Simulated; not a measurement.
# B8Mo2Th2, a composed functional: a self-consistent calculation at fixed positions

Program: an electronic-structure code (development build), plane waves with its own PAW datasets. The cell matches entry 1511487 of the Crystallography Open Database, at 1.004 times its volume per atom.

## Input

Lengths are in Å, energies in eV and positions fractional. Keys for the starting density, mixing and convergence are left out.

```yaml
crystal:
  lattice:
    - [3.74533584, 4.83524309, 0.0]
    - [3.74533584, -4.83524309, 0.0]
    - [0.0, 0.0, -3.77587528]
  atoms:
    - { symbol: B, position: [0.379, 0.379, 0.5] }
    - { symbol: B, position: [0.621, 0.621, 0.5] }
    - { symbol: Mo, position: [0.1708, 0.1708, 0.0] }
    - { symbol: Mo, position: [0.8292, 0.8292, 0.0] }
    - { symbol: B, position: [0.093, 0.907, 0.5] }
    - { symbol: B, position: [0.907, 0.093, 0.5] }
    - { symbol: B, position: [0.389, 0.079, 0.5] }
    - { symbol: B, position: [0.611, 0.921, 0.5] }
    - { symbol: B, position: [0.079, 0.389, 0.5] }
    - { symbol: B, position: [0.921, 0.611, 0.5] }
    - { symbol: Th, position: [0.3021, 0.6979, 0.0] }
    - { symbol: Th, position: [0.6979, 0.3021, 0.0] }
kpoints:
  mp_grid: { grid: [3, 3, 5], shift: [0.0, 0.0, 0.5] }
magnetization:
  spin_polarized: false
scf:
  occupations: { method: fermi_dirac }
  lower_state_search: "off"
hamiltonian:
  pseudopotentials: { kind: paw }
  xc: { exchange: { rpw86: 0.18, slater: 0.82 }, correlation: lyp }
basis:
  ecutwfc: 420
```

## Result

- Free energy: -36548.1971 eV per cell, -3045.6831 eV per atom (its zero depends on the PAW datasets)
- Energy extrapolated to zero smearing: -36548.1078 eV per cell
- Valence electrons: 76
- k-points at the start of the run: 12
- Spin: not polarised

Electrons near each atom are the smooth valence density's integral over a sphere (radii in Å: B 1.15, Mo 1.40, Th 1.40). The spheres may overlap, only waves up to 11 Å⁻¹ are summed, and the values aren't ionic charges.

| Atom | Electrons |
|---|---|
| B 1 | 3.14 |
| B 2 | 3.14 |
| Mo 3 | 12.97 |
| Mo 4 | 12.97 |
| B 5 | 3.22 |
| B 6 | 3.22 |
| B 7 | 3.10 |
| B 8 | 3.10 |
| B 9 | 3.10 |
| B 10 | 3.10 |
| Th 11 | 8.73 |
| Th 12 | 8.73 |

Long-wave Fourier components of the smooth valence density, as its integral over the cell times exp(-iG·r), in electrons:

| h k l | d, Å | Re | Im |
|---|---|---|---|
| 0 1 0 | 5.922 | 6.75 | 0.00 |
| 1 0 0 | 5.922 | 6.75 | 0.00 |
| 1 -1 0 | 4.835 | 12.8 | 0.00 |
| 0 0 1 | 3.776 | 15.5 | 0.00 |
| 1 1 0 | 3.745 | -2.31 | 0.00 |
| 0 1 1 | 3.184 | 4.38 | 0.00 |
| 0 1 -1 | 3.184 | 4.38 | 0.00 |
| 1 0 1 | 3.184 | 4.38 | 0.00 |
| 1 0 -1 | 3.184 | 4.38 | 0.00 |
| 1 -1 1 | 2.976 | 7.51 | 0.00 |
| 1 -1 -1 | 2.976 | 7.51 | 0.00 |
| 1 -2 0 | 2.961 | 10.3 | 0.00 |
| 2 -1 0 | 2.961 | 10.3 | 0.00 |
| 0 2 0 | 2.961 | -10.9 | 0.00 |

This state isn't known to be the ground state.
